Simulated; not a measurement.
# TeS, PBEsol: a self-consistent calculation at fixed positions

Program: an electronic-structure code (development build), plane waves with its own PAW datasets. The cell is a known structure type with other elements put in, at an estimated volume. It was generated, and needn't be a real material.

## Input

Lengths are in Å, energies in eV and positions fractional. Keys for the starting density, mixing and convergence are left out.

```yaml
crystal:
  lattice:
    - [4.304745, 0.0, 0.0]
    - [1.519506, 4.027642, 0.0]
    - [1.519506, 1.050789, 3.88816]
  atoms:
    - { symbol: Te, position: [0.0, 0.0, 0.0] }
    - { symbol: S, position: [0.5, 0.5, 0.5] }
kpoints:
  mp_grid: { grid: [5, 5, 5], shift: [0.0, 0.0, 0.0] }
magnetization:
  spin_polarized: false
scf:
  occupations: { method: fermi_dirac }
  lower_state_search: "off"
hamiltonian:
  pseudopotentials: { kind: paw }
  xc: pbesol
basis:
  ecutwfc: 420
```

## Result

- Free energy: -7784.8790 eV per cell, -3892.4395 eV per atom (its zero depends on the PAW datasets)
- Energy extrapolated to zero smearing: -7784.8504 eV per cell
- Valence electrons: 22
- k-points at the start of the run: 19
- Spin: not polarised

Electrons near each atom are the smooth valence density's integral over a sphere (radii in Å: Te 1.40, S 1.32). The spheres may overlap, only waves up to 11 Å⁻¹ are summed, and the values aren't ionic charges.

| Atom | Electrons |
|---|---|
| Te 1 | 13.68 |
| S 2 | 4.82 |

Long-wave Fourier components of the smooth valence density, as its integral over the cell times exp(-iG·r), in electrons:

| h k l | d, Å | Re | Im |
|---|---|---|---|
| 0 1 0 | 3.888 | 7.60 | 0.00 |
| 0 0 1 | 3.888 | 7.60 | 0.00 |
| 1 0 0 | 3.888 | 7.60 | 0.00 |
| 1 1 1 | 3.246 | 7.03 | 0.00 |
| 0 1 1 | 3.198 | 12.5 | 0.00 |
| 1 0 1 | 3.198 | 12.5 | 0.00 |
| 1 1 0 | 3.198 | 12.5 | 0.00 |
| 0 1 -1 | 2.448 | 9.23 | 0.00 |
| 1 0 -1 | 2.448 | 9.23 | 0.00 |
| 1 -1 0 | 2.448 | 9.23 | 0.00 |
| 1 1 2 | 2.111 | 7.36 | 0.00 |
| 1 2 1 | 2.111 | 7.36 | 0.00 |
| 2 1 1 | 2.111 | 7.36 | 0.00 |
| 1 -1 1 | 2.072 | 5.44 | 0.00 |

This state isn't known to be the ground state.
